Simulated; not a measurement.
# Bi2Tb6Mn, PBE +U: a self-consistent calculation at fixed positions

Program: an electronic-structure code (development build), plane waves with its own PAW datasets. The cell is a known structure type with other elements put in, at an estimated volume. It was generated, and needn't be a real material.

## Input

Lengths are in Å, energies in eV and positions fractional. Keys for the starting density, mixing and convergence are left out.

```yaml
crystal:
  lattice:
    - [4.07773758, 7.06284487, 0.0]
    - [-4.07773758, 7.06284487, 0.0]
    - [0.0, 0.0, 4.13692055]
  atoms:
    - { symbol: Bi, position: [0.6667, 0.6666, 0.5], spin: 0.0 }
    - { symbol: Bi, position: [0.3333, 0.3334, 0.5], spin: 0.0 }
    - { symbol: Tb, position: [0.76206, 0.23794, 0.5], spin: 6.0 }
    - { symbol: Tb, position: [0.23794, 0.0, 0.5], spin: 6.0 }
    - { symbol: Tb, position: [0.0, 0.76206, 0.5], spin: 6.0 }
    - { symbol: Tb, position: [0.40153, 0.59847, 0.0], spin: 6.0 }
    - { symbol: Tb, position: [0.59847, 0.0, 0.0], spin: 6.0 }
    - { symbol: Tb, position: [0.0, 0.40153, 0.0], spin: 6.0 }
    - { symbol: Mn, position: [0.0, 0.0, 0.0], spin: 4.5 }
kpoints:
  mp_grid: { grid: [3, 3, 4], shift: [0.0, 0.0, 0.5] }
magnetization:
  spin_polarized: true
scf:
  occupations: { method: fermi_dirac }
hamiltonian:
  pseudopotentials: { kind: paw }
  xc: pbe
  hubbard:
    projectors: all-electron-ortho-atomic
    sites:
      - { species: Mn, l: d, u_eff: 4.49 }
      - { species: Tb, l: f, u_eff: 3.76 }
basis:
  ecutwfc: 420
```

## Result

- Free energy: -88353.9652 eV per cell, -9817.1072 eV per atom (its zero depends on the PAW datasets)
- Energy extrapolated to zero smearing: -88353.8892 eV per cell
- Valence electrons: 159
- k-points at the start of the run: 8
- Spin: collinear
- Total spin moment of the cell: about 37.5 μB

Electrons near each atom are the smooth valence density's integral over a sphere (radii in Å: Bi 1.40, Tb 1.40, Mn 1.40). The spheres may overlap, only waves up to 11 Å⁻¹ are summed, and the values aren't ionic charges. The spin moments are the program's own, from other spheres that don't overlap.

| Atom | Electrons | Spin moment, μB |
|---|---|---|
| Bi 1 | 13.11 | -0.04 |
| Bi 2 | 13.11 | -0.04 |
| Tb 3 | 16.86 | 6.34 |
| Tb 4 | 16.86 | 6.34 |
| Tb 5 | 16.86 | 6.34 |
| Tb 6 | 16.73 | 6.43 |
| Tb 7 | 16.73 | 6.43 |
| Tb 8 | 16.73 | 6.43 |
| Mn 9 | 14.31 | -4.16 |

Long-wave Fourier components of the smooth valence density, as its integral over the cell times exp(-iG·r), in electrons:

| h k l | d, Å | Re | Im |
|---|---|---|---|
| 0 1 0 | 7.063 | 9.67 | 0.00 |
| 1 0 0 | 7.063 | 9.68 | 0.00 |
| 1 1 0 | 7.063 | 9.68 | 0.00 |
| 0 0 1 | 4.137 | -8.81 | 0.00 |
| 1 -1 0 | 4.078 | 2.92 | 3.62 |
| 1 2 0 | 4.078 | 2.92 | 3.62 |
| 2 1 0 | 4.078 | 2.92 | -3.62 |
| 0 1 1 | 3.570 | -2.34 | 0.00 |
| 0 1 -1 | 3.570 | -2.34 | 0.00 |
| 1 0 1 | 3.570 | -2.35 | 0.00 |
| 1 0 -1 | 3.570 | -2.35 | 0.00 |
| 1 1 1 | 3.570 | -2.35 | 0.00 |
| 1 1 -1 | 3.570 | -2.35 | 0.00 |
| 0 2 0 | 3.531 | 10.6 | 0.00 |

This state isn't known to be the ground state. An open f shell has many self-consistent states, and a run often ends in a higher one.
